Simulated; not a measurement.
# La3Br3Ge, r2SCAN: a self-consistent calculation at fixed positions

Program: an electronic-structure code (development build), plane waves with its own PAW datasets. The cell is a known structure type with other elements put in, at an estimated volume. It was generated, and needn't be a real material.

## Input

Lengths are in Å, energies in eV and positions fractional. Keys for the starting density, mixing and convergence are left out.

```yaml
crystal:
  lattice:
    - [6.136853, 0.0, 0.0]
    - [0.0, 6.136853, 0.0]
    - [0.0, 0.0, 6.136853]
  atoms:
    - { symbol: La, position: [0.5, 0.5, 0.0] }
    - { symbol: La, position: [0.0, 0.5, 0.5] }
    - { symbol: La, position: [0.5, 0.0, 0.5] }
    - { symbol: Br, position: [0.5, 0.0, 0.0] }
    - { symbol: Br, position: [0.0, 0.5, 0.0] }
    - { symbol: Br, position: [0.0, 0.0, 0.5] }
    - { symbol: Ge, position: [0.5, 0.5, 0.5] }
kpoints:
  mp_grid: { grid: [3, 3, 3], shift: [0.0, 0.0, 0.0] }
magnetization:
  spin_polarized: false
scf:
  occupations: { method: fermi_dirac }
  lower_state_search: "off"
hamiltonian:
  pseudopotentials: { kind: paw }
  xc: r2scan
basis:
  ecutwfc: 500
```

## Result

- Free energy: -31487.4769 eV per cell, -4498.2110 eV per atom (its zero depends on the PAW datasets)
- Energy extrapolated to zero smearing: -31487.4068 eV per cell
- Valence electrons: 68
- k-points at the start of the run: 4
- Spin: not polarised

Electrons near each atom are the smooth valence density's integral over a sphere (radii in Å: La 1.40, Br 1.40, Ge 1.40). The spheres may overlap, only waves up to 11 Å⁻¹ are summed, and the values aren't ionic charges.

| Atom | Electrons |
|---|---|
| La 1 | 8.16 |
| La 2 | 8.16 |
| La 3 | 8.16 |
| Br 4 | 6.18 |
| Br 5 | 6.18 |
| Br 6 | 6.18 |
| Ge 7 | 13.05 |

Long-wave Fourier components of the smooth valence density, as the integral over the cell of the density times exp(-iG·r), in electrons:

| h k l | d, Å | Re | Im |
|---|---|---|---|
| 0 0 1 | 6.137 | -15.5 | 0.00 |
| 0 1 0 | 6.137 | -15.5 | 0.00 |
| 1 0 0 | 6.137 | -15.5 | 0.00 |
| 0 1 1 | 4.339 | 0.82 | 0.00 |
| 0 1 -1 | 4.339 | 0.82 | 0.00 |
| 1 0 1 | 4.339 | 0.82 | 0.00 |
| 1 0 -1 | 4.339 | 0.82 | 0.00 |
| 1 1 0 | 4.339 | 0.82 | 0.00 |
| 1 -1 0 | 4.339 | 0.82 | 0.00 |
| 1 1 1 | 3.543 | -6.53 | 0.00 |
| 1 1 -1 | 3.543 | -6.53 | 0.00 |
| 1 -1 1 | 3.543 | -6.53 | 0.00 |
| 1 -1 -1 | 3.543 | -6.53 | 0.00 |
| 0 0 2 | 3.068 | 31.2 | 0.00 |

This state isn't known to be the ground state.
